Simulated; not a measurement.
# B8Ag4, r2SCAN: a self-consistent calculation at fixed positions

Program: an electronic-structure code (development build), plane waves with its own PAW datasets. The cell is a slab in vacuum. It was generated, and needn't be a real material.

## Input

Lengths are in Å, energies in eV and positions fractional. Keys for the starting density, mixing and convergence are left out.

```yaml
crystal:
  lattice:
    - [3.024596, 0.0, 0.0]
    - [-1.510462, -4.183098, 0.0]
    - [0.0, 0.0, 17.294605]
  atoms:
    - { symbol: B, position: [0.249475, 0.604701, 0.024973] }
    - { symbol: B, position: [0.971353, 0.002298, 0.152762] }
    - { symbol: B, position: [0.665622, 0.398663, 0.265026] }
    - { symbol: B, position: [0.405758, 0.811229, 0.390144] }
    - { symbol: B, position: [0.455615, 0.89244, 0.115229] }
    - { symbol: B, position: [0.124551, 0.280094, 0.224452] }
    - { symbol: B, position: [0.808628, 0.684243, 0.348464] }
    - { symbol: B, position: [0.438936, 0.096604, 0.474277] }
    - { symbol: Ag, position: [0.995996, 0.037041, 0.00237] }
    - { symbol: Ag, position: [0.669881, 0.416682, 0.121191] }
    - { symbol: Ag, position: [0.334275, 0.815616, 0.247777] }
    - { symbol: Ag, position: [0.015992, 0.257718, 0.370385] }
kpoints:
  mp_grid: { grid: [6, 4, 1], shift: [0.5, 0.5, 0.0] }
magnetization:
  spin_polarized: false
scf:
  occupations: { method: fermi_dirac }
  lower_state_search: "off"
hamiltonian:
  pseudopotentials: { kind: paw }
  xc: r2scan
basis:
  ecutwfc: 500
```

## Result

- Free energy: -31653.2018 eV per cell, -2637.7668 eV per atom (its zero depends on the PAW datasets)
- Energy extrapolated to zero smearing: -31653.1163 eV per cell
- Valence electrons: 100
- k-points at the start of the run: 12
- Spin: not polarised

Electrons near each atom are the smooth valence density's integral over a sphere (radii in Å: B 1.15, Ag 1.40). The spheres may overlap, only waves up to 11 Å⁻¹ are summed, and the values aren't ionic charges.

| Atom | Electrons |
|---|---|
| B 1 | 2.51 |
| B 2 | 3.50 |
| B 3 | 3.32 |
| B 4 | 3.12 |
| B 5 | 3.32 |
| B 6 | 3.43 |
| B 7 | 3.25 |
| B 8 | 2.20 |
| Ag 9 | 18.11 |
| Ag 10 | 18.51 |
| Ag 11 | 18.62 |
| Ag 12 | 18.45 |

Long-wave Fourier components of the smooth valence density, as its integral over the cell times exp(-iG·r), in electrons:

| h k l | d, Å | Re | Im |
|---|---|---|---|
| 0 0 1 | 17.295 | 19.8 | -60.8 |
| 0 0 2 | 8.647 | -1.27 | -1.43 |
| 0 0 3 | 5.765 | 17.3 | -10.5 |
| 0 0 4 | 4.324 | -0.20 | -2.49 |
| 0 1 0 | 4.183 | 8.41 | -10.4 |
| 0 1 1 | 4.066 | 3.06 | 4.65 |
| 0 1 -1 | 4.066 | 7.13 | -0.69 |
| 0 1 2 | 3.766 | 14.8 | -4.59 |
| 0 1 -2 | 3.766 | 3.86 | -21.8 |
| 0 0 5 | 3.459 | 12.9 | 4.53 |
| 0 1 3 | 3.386 | -6.24 | 4.75 |
| 0 1 -3 | 3.386 | 36.5 | -16.5 |
| 0 1 4 | 3.006 | 24.2 | 25.8 |
| 0 1 -4 | 3.006 | 26.1 | 19.0 |

This state isn't known to be the ground state.
